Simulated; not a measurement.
# Bi4Fe4O12, PBE +U: a self-consistent calculation at fixed positions

Program: an electronic-structure code (development build), plane waves with its own PAW datasets. The cell matches entry 2102912 of the Crystallography Open Database, at 1.035 times its volume per atom.

## Input

Lengths are in Å, energies in eV and positions fractional. Keys for the starting density, mixing and convergence are left out.

```yaml
crystal:
  lattice:
    - [5.65643547, 3.26574013, 9.3849848]
    - [-2.82821774, 1.63287006, 4.6924924]
    - [0.0, -3.26574013, 4.6924924]
  atoms:
    - { symbol: Bi, position: [0.0, 0.0, 0.0] }
    - { symbol: Bi, position: [0.5, 0.0, 0.0] }
    - { symbol: Bi, position: [0.25, 0.5, 0.5] }
    - { symbol: Bi, position: [0.75, 0.5, 0.5] }
    - { symbol: Fe, position: [0.110415, 0.22083, 0.22083] }
    - { symbol: Fe, position: [0.610415, 0.22083, 0.22083] }
    - { symbol: Fe, position: [0.360415, 0.72083, 0.72083] }
    - { symbol: Fe, position: [0.860415, 0.72083, 0.72083] }
    - { symbol: O, position: [0.20043, 0.52216, 0.93496] }
    - { symbol: O, position: [0.70043, 0.52216, 0.93496] }
    - { symbol: O, position: [0.46748, 0.40086, 0.52216] }
    - { symbol: O, position: [0.96748, 0.40086, 0.52216] }
    - { symbol: O, position: [0.26108, 0.93496, 0.40086] }
    - { symbol: O, position: [0.76108, 0.93496, 0.40086] }
    - { symbol: O, position: [0.21748, 0.02216, 0.90086] }
    - { symbol: O, position: [0.71748, 0.02216, 0.90086] }
    - { symbol: O, position: [0.01108, 0.90086, 0.43496] }
    - { symbol: O, position: [0.51108, 0.90086, 0.43496] }
    - { symbol: O, position: [0.45043, 0.43496, 0.02216] }
    - { symbol: O, position: [0.95043, 0.43496, 0.02216] }
kpoints:
  mp_grid: { grid: [2, 4, 4], shift: [0.5, 0.0, 0.0] }
magnetization:
  spin_polarized: true
scf:
  occupations: { method: fermi_dirac }
hamiltonian:
  pseudopotentials: { kind: paw }
  xc: pbe
  hubbard:
    projectors: all-electron-ortho-atomic
    sites: [{ species: Fe, l: d, u: 7.62, j: 0.85 }]
basis:
  ecutwfc: 420
```

## Result

- Free energy: -74301.6490 eV per cell, -3715.0825 eV per atom (its zero depends on the PAW datasets)
- Energy extrapolated to zero smearing: -74301.6490 eV per cell
- Valence electrons: 196
- k-points at the start of the run: 16 (the crystal's symmetry wasn't imposed)
- Spin: collinear
- Total spin moment of the cell: about 0.0 μB

Electrons near each atom are the smooth valence density's integral over a sphere (radii in Å: Bi 1.40, Fe 1.40, O 0.95). The spheres may overlap, only waves up to 11 Å⁻¹ are summed, and the values aren't ionic charges. The spin moments are the program's own, from other spheres that don't overlap.

| Atom | Electrons | Spin moment, μB |
|---|---|---|
| Bi 1 | 12.60 | 0.00 |
| Bi 2 | 12.60 | 0.00 |
| Bi 3 | 12.60 | 0.00 |
| Bi 4 | 12.60 | 0.00 |
| Fe 5 | 15.59 | 3.92 |
| Fe 6 | 15.59 | 3.92 |
| Fe 7 | 15.59 | -3.92 |
| Fe 8 | 15.59 | -3.92 |
| O 9 | 5.67 | 0.04 |
| O 10 | 5.67 | 0.04 |
| O 11 | 5.67 | 0.04 |
| O 12 | 5.67 | 0.04 |
| O 13 | 5.67 | 0.04 |
| O 14 | 5.67 | 0.04 |
| O 15 | 5.67 | -0.04 |
| O 16 | 5.67 | -0.04 |
| O 17 | 5.67 | -0.04 |
| O 18 | 5.67 | -0.04 |
| O 19 | 5.67 | -0.04 |
| O 20 | 5.67 | -0.04 |

Long-wave Fourier components of the smooth valence density, as its integral over the cell times exp(-iG·r), in electrons:

| h k l | d, Å | Re | Im |
|---|---|---|---|
| 0 1 1 | 4.021 | -19.7 | -31.8 |
| 2 0 1 | 4.021 | -19.7 | -31.8 |
| 2 1 0 | 4.021 | -19.7 | -31.8 |
| 2 2 1 | 2.858 | 52.8 | 16.6 |
| 4 1 1 | 2.858 | 52.8 | 16.6 |
| 2 1 2 | 2.858 | 52.8 | 16.6 |
| 2 -1 0 | 2.828 | 53.1 | 0.00 |
| 2 0 -1 | 2.828 | 53.1 | 0.00 |
| 0 1 -1 | 2.828 | 53.1 | 0.00 |
| 0 2 1 | 2.422 | 16.9 | -13.5 |
| 4 0 1 | 2.422 | -16.9 | 13.5 |
| 0 1 2 | 2.422 | -16.9 | 13.5 |
| 2 0 2 | 2.422 | 16.9 | -13.5 |
| 4 1 0 | 2.422 | 16.9 | -13.5 |

This state isn't known to be the ground state.
